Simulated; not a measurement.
# BCl6Cs2, a composed functional: a self-consistent calculation at fixed positions

Program: an electronic-structure code (development build), plane waves with its own PAW datasets. The cell is a known structure type with other elements put in, then strained and with its atoms displaced. It was generated, and needn't be a real material.

## Input

Lengths are in Å, energies in eV and positions fractional. Keys for the starting density, mixing and convergence are left out.

```yaml
crystal:
  lattice:
    - [-0.045933, 5.004653, 5.164063]
    - [4.899264, -0.081251, 5.199381]
    - [4.790894, 4.931601, 0.027118]
  atoms:
    - { symbol: B, position: [0.001926, 0.986479, 0.998322] }
    - { symbol: Cl, position: [0.779882, 0.271301, 0.213501] }
    - { symbol: Cl, position: [0.245367, 0.762071, 0.235546] }
    - { symbol: Cl, position: [0.222388, 0.740563, 0.776447] }
    - { symbol: Cl, position: [0.764264, 0.223167, 0.760561] }
    - { symbol: Cl, position: [0.211954, 0.258594, 0.802412] }
    - { symbol: Cl, position: [0.73642, 0.784098, 0.226308] }
    - { symbol: Cs, position: [0.24636, 0.254928, 0.280521] }
    - { symbol: Cs, position: [0.715702, 0.774871, 0.762171] }
kpoints:
  mp_grid: { grid: [2, 2, 2], shift: [0, 0, 0] }
magnetization:
  spin_polarized: false
scf:
  occupations: { method: fermi_dirac, width: 0.0884 }
hamiltonian:
  pseudopotentials: { kind: paw }
  xc: { exchange: pbesol, correlation: pbesol, exx: { coeff: 0.18 } }
total_charge: 1
basis:
  ecutwfc: 420
```

## Result

The hybrid ran on the mesh above. Its free energy and density were then corrected to a 3×3×3 mesh, by adding the change that a PBEsol run showed between the two meshes.

- Free energy: -17764.4266 eV per cell, -1973.8252 eV per atom (its zero depends on the PAW datasets)
- Valence electrons: 62
- k-points at the start of the run: 8
- Spin: not polarised

Electrons near each atom are the smooth valence density's integral over a sphere (radii in Å: B 1.15, Cl 1.28, Cs 1.40). The spheres may overlap, only waves up to 11 Å⁻¹ are summed, and the values aren't ionic charges.

| Atom | Electrons |
|---|---|
| B 1 | 1.83 |
| Cl 2 | 5.93 |
| Cl 3 | 6.00 |
| Cl 4 | 6.00 |
| Cl 5 | 6.00 |
| Cl 6 | 5.96 |
| Cl 7 | 6.01 |
| Cs 8 | 6.67 |
| Cs 9 | 6.67 |

Long-wave Fourier components of the smooth valence density, as its integral over the cell times exp(-iG·r), in electrons:

| h k l | d, Å | Re | Im |
|---|---|---|---|
| 0 1 0 | 5.874 | 4.22 | 0.19 |
| 1 0 0 | 5.820 | 4.60 | -0.06 |
| 1 1 1 | 5.744 | 1.64 | 0.21 |
| 0 0 1 | 5.702 | 7.32 | -0.06 |
| 1 1 0 | 5.168 | 0.69 | -0.75 |
| 1 0 1 | 5.007 | 1.07 | 1.40 |
| 0 1 1 | 4.866 | 1.17 | 1.09 |
| 0 1 -1 | 3.598 | 1.04 | -0.03 |
| 2 1 1 | 3.594 | 0.47 | -0.82 |
| 1 2 1 | 3.565 | 0.95 | 1.34 |
| 1 -1 0 | 3.545 | 0.43 | 4.36 |
| 1 0 -1 | 3.521 | 1.78 | -0.11 |
| 1 1 2 | 3.436 | -0.05 | -3.32 |
| 1 2 0 | 3.111 | -2.11 | 0.64 |

This state isn't known to be the ground state.
